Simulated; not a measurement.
# Ge3SnSi, a composed functional: a self-consistent calculation at fixed positions

Program: an electronic-structure code (development build), plane waves with its own PAW datasets. The cell is a known structure type with other elements put in, at an estimated volume. It was generated, and needn't be a real material.

## Input

Lengths are in Å, energies in eV and positions fractional. Keys for the starting density, mixing and convergence are left out.

```yaml
crystal:
  lattice:
    - [4.489795, 0.0, 0.0]
    - [0.0, 4.489795, 0.0]
    - [0.0, 0.0, 4.489795]
  atoms:
    - { symbol: Ge, position: [0.5, 0.0, 0.0] }
    - { symbol: Ge, position: [0.0, 0.5, 0.0] }
    - { symbol: Ge, position: [0.0, 0.0, 0.5] }
    - { symbol: Sn, position: [0.5, 0.5, 0.5] }
    - { symbol: Si, position: [0.0, 0.0, 0.0] }
kpoints:
  mp_grid: { grid: [4, 4, 4], shift: [0.5, 0.5, 0.5] }
magnetization:
  spin_polarized: false
scf:
  occupations: { method: cold, width: 0.0165 }
  lower_state_search: "off"
hamiltonian:
  pseudopotentials: { kind: paw }
  xc: { exchange: r2scan, correlation: pbe }
basis:
  ecutwfc: 500
```

## Result

- Free energy: -19579.0951 eV per cell, -3915.8190 eV per atom (its zero depends on the PAW datasets)
- Energy extrapolated to zero smearing: -19579.0943 eV per cell
- Valence electrons: 60
- k-points at the start of the run: 4
- Spin: not polarised

Electrons near each atom are the smooth valence density's integral over a sphere (radii in Å: Ge 1.40, Sn 1.40, Si 1.40). The spheres may overlap, only waves up to 11 Å⁻¹ are summed, and the values aren't ionic charges.

| Atom | Electrons |
|---|---|
| Ge 1 | 13.21 |
| Ge 2 | 13.21 |
| Ge 3 | 13.21 |
| Sn 4 | 12.30 |
| Si 5 | 4.50 |

Long-wave Fourier components of the smooth valence density, as its integral over the cell times exp(-iG·r), in electrons:

| h k l | d, Å | Re | Im |
|---|---|---|---|
| 0 0 1 | 4.490 | 3.26 | 0.00 |
| 0 1 0 | 4.490 | 3.26 | 0.00 |
| 1 0 0 | 4.490 | 3.26 | 0.00 |
| 0 1 1 | 3.175 | -0.08 | 0.00 |
| 0 1 -1 | 3.175 | -0.08 | 0.00 |
| 1 0 1 | 3.175 | -0.08 | 0.00 |
| 1 0 -1 | 3.175 | -0.08 | 0.00 |
| 1 1 0 | 3.175 | -0.08 | 0.00 |
| 1 -1 0 | 3.175 | -0.08 | 0.00 |
| 1 1 1 | 2.592 | -32.9 | 0.00 |
| 1 1 -1 | 2.592 | -32.9 | 0.00 |
| 1 -1 1 | 2.592 | -32.9 | 0.00 |
| 1 -1 -1 | 2.592 | -32.9 | 0.00 |
| 0 0 2 | 2.245 | 30.2 | 0.00 |

This state isn't known to be the ground state.
